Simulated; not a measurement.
# NH3, r2SCAN: a self-consistent calculation at fixed positions

Program: an electronic-structure code (development build), plane waves with its own PAW datasets. The system is an isolated atom, molecule or cluster in a periodic box.

## Input

Lengths are in Å, energies in eV and positions fractional. Keys for the starting density, mixing and convergence are left out.

```yaml
crystal:
  lattice:
    - [9.923475, 0.0, 0.0]
    - [0.0, 9.983392, 0.0]
    - [0.0, 0.0, 9.788505]
  atoms:
    - { symbol: "N", position: [0.468609924, 0.526553321, 0.455355573] }
    - { symbol: H, position: [0.437057326, 0.542375898, 0.55691625] }
    - { symbol: H, position: [0.477813154, 0.434434276, 0.44308375] }
    - { symbol: H, position: [0.562942674, 0.565565724, 0.456884832] }
kpoints:
  mp_grid: { grid: [1, 1, 1], shift: [0.0, 0.0, 0.0] }
magnetization:
  spin_polarized: false
scf:
  occupations: { method: fermi_dirac }
  lower_state_search: "off"
hamiltonian:
  pseudopotentials: { kind: paw }
  xc: r2scan
basis:
  ecutwfc: 500
```

## Result

- Free energy: -433.4408 eV per cell, -108.3602 eV per atom (its zero depends on the PAW datasets)
- Energy extrapolated to zero smearing: -433.4408 eV per cell
- Valence electrons: 8
- k-points at the start of the run: 1
- Spin: not polarised

Electrons near each atom are the smooth valence density's integral over a sphere (radii in Å: N 1.02, H 0.66). The spheres may overlap, only waves up to 11 Å⁻¹ are summed, and the values aren't ionic charges.

| Atom | Electrons |
|---|---|
| N 1 | 5.51 |
| H 2 | 0.90 |
| H 3 | 1.14 |
| H 4 | 0.97 |

Long-wave Fourier components of the smooth valence density, as its integral over the cell times exp(-iG·r), in electrons:

| h k l | d, Å | Re | Im |
|---|---|---|---|
| 0 1 0 | 9.983 | -7.45 | 1.12 |
| 1 0 0 | 9.924 | -7.43 | -1.19 |
| 0 0 1 | 9.789 | -7.31 | -1.71 |
| 1 1 0 | 7.038 | 7.06 | 0.10 |
| 1 -1 0 | 7.038 | 6.80 | 2.14 |
| 0 1 1 | 6.989 | 7.01 | 0.56 |
| 0 1 -1 | 6.989 | 6.63 | -2.61 |
| 1 0 1 | 6.969 | 6.61 | 2.68 |
| 1 0 -1 | 6.969 | 7.00 | -0.54 |
| 1 1 1 | 5.714 | -6.45 | -1.57 |
| 1 1 -1 | 5.714 | -6.47 | 1.41 |
| 1 -1 1 | 5.714 | -5.88 | -3.44 |
| 1 -1 -1 | 5.714 | -6.60 | -0.45 |
| 0 2 0 | 4.992 | 6.03 | -1.93 |

This state isn't known to be the ground state.
